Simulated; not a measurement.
# S8Tb4K2Ni2, PBE: a self-consistent calculation at fixed positions

Program: an electronic-structure code (development build), plane waves with its own PAW datasets. The cell is a known structure type with other elements put in, then strained and with its atoms displaced. It was generated, and needn't be a real material.

## Input

Lengths are in Å, energies in eV and positions fractional. Keys for the starting density, mixing and convergence are left out.

```yaml
crystal:
  lattice:
    - [3.961668, 0.046533, -0.079008]
    - [1.902117, -6.484748, -0.212788]
    - [0.272994, -0.35395, -13.2759]
  atoms:
    - { symbol: S, position: [0.428516, 0.151538, 0.735327] }
    - { symbol: S, position: [0.583371, 0.863932, 0.256069] }
    - { symbol: Tb, position: [0.327949, 0.268239, 0.928257] }
    - { symbol: Tb, position: [0.668508, 0.729104, 0.431313] }
    - { symbol: Tb, position: [0.635698, 0.723267, 0.068091] }
    - { symbol: Tb, position: [0.358066, 0.26945, 0.565601] }
    - { symbol: K, position: [0.15371, 0.759724, 0.736933] }
    - { symbol: K, position: [0.899887, 0.231214, 0.249243] }
    - { symbol: Ni, position: [0.856423, 0.313712, 0.741354] }
    - { symbol: Ni, position: [0.187395, 0.638303, 0.257328] }
    - { symbol: S, position: [0.210674, 0.460733, 0.398347] }
    - { symbol: S, position: [0.693733, 0.546245, 0.893422] }
    - { symbol: S, position: [0.721586, 0.533342, 0.615272] }
    - { symbol: S, position: [0.240396, 0.514517, 0.09628] }
    - { symbol: S, position: [0.986125, 0.009112, 0.014372] }
    - { symbol: S, position: [0.019061, 0.015135, 0.488169] }
kpoints:
  mp_grid: { grid: [5, 3, 2], shift: [0.5, 0.5, 0.5] }
magnetization:
  spin_polarized: false
scf:
  occupations: { method: fermi_dirac }
  lower_state_search: "off"
hamiltonian:
  pseudopotentials: { kind: paw }
  xc: pbe
basis:
  ecutwfc: 420
```

## Result

- Free energy: -61748.6758 eV per cell, -3859.2922 eV per atom (its zero depends on the PAW datasets)
- Energy extrapolated to zero smearing: -61747.1851 eV per cell
- Valence electrons: 178
- k-points at the start of the run: 15
- Spin: not polarised

Electrons near each atom are the smooth valence density's integral over a sphere (radii in Å: S 1.32, Tb 1.40, K 1.40, Ni 1.38). The spheres may overlap, only waves up to 11 Å⁻¹ are summed, and the values aren't ionic charges.

| Atom | Electrons |
|---|---|
| S 1 | 5.63 |
| S 2 | 5.45 |
| Tb 3 | 16.91 |
| Tb 4 | 17.06 |
| Tb 5 | 17.15 |
| Tb 6 | 17.13 |
| K 7 | 7.89 |
| K 8 | 7.87 |
| Ni 9 | 17.89 |
| Ni 10 | 17.73 |
| S 11 | 5.62 |
| S 12 | 5.40 |
| S 13 | 5.54 |
| S 14 | 5.61 |
| S 15 | 5.35 |
| S 16 | 5.33 |

Long-wave Fourier components of the smooth valence density, as its integral over the cell times exp(-iG·r), in electrons:

| h k l | d, Å | Re | Im |
|---|---|---|---|
| 0 0 1 | 13.253 | -3.16 | -0.27 |
| 0 0 2 | 6.627 | -0.06 | -1.40 |
| 0 1 0 | 6.500 | -28.3 | -2.03 |
| 0 1 1 | 5.964 | 45.4 | 4.43 |
| 0 1 -1 | 5.715 | -45.5 | -0.61 |
| 0 1 2 | 4.771 | 8.07 | 2.13 |
| 0 1 -2 | 4.520 | 9.77 | 2.42 |
| 0 0 3 | 4.418 | 7.33 | -2.42 |
| 1 0 0 | 3.814 | -6.94 | -4.01 |
| 1 1 0 | 3.760 | -17.4 | -2.88 |
| 0 1 3 | 3.749 | 28.4 | -1.60 |
| 1 0 1 | 3.689 | -5.27 | -1.56 |
| 1 1 1 | 3.671 | 11.2 | -1.70 |
| 1 0 -1 | 3.642 | 2.06 | -1.27 |

This state isn't known to be the ground state.
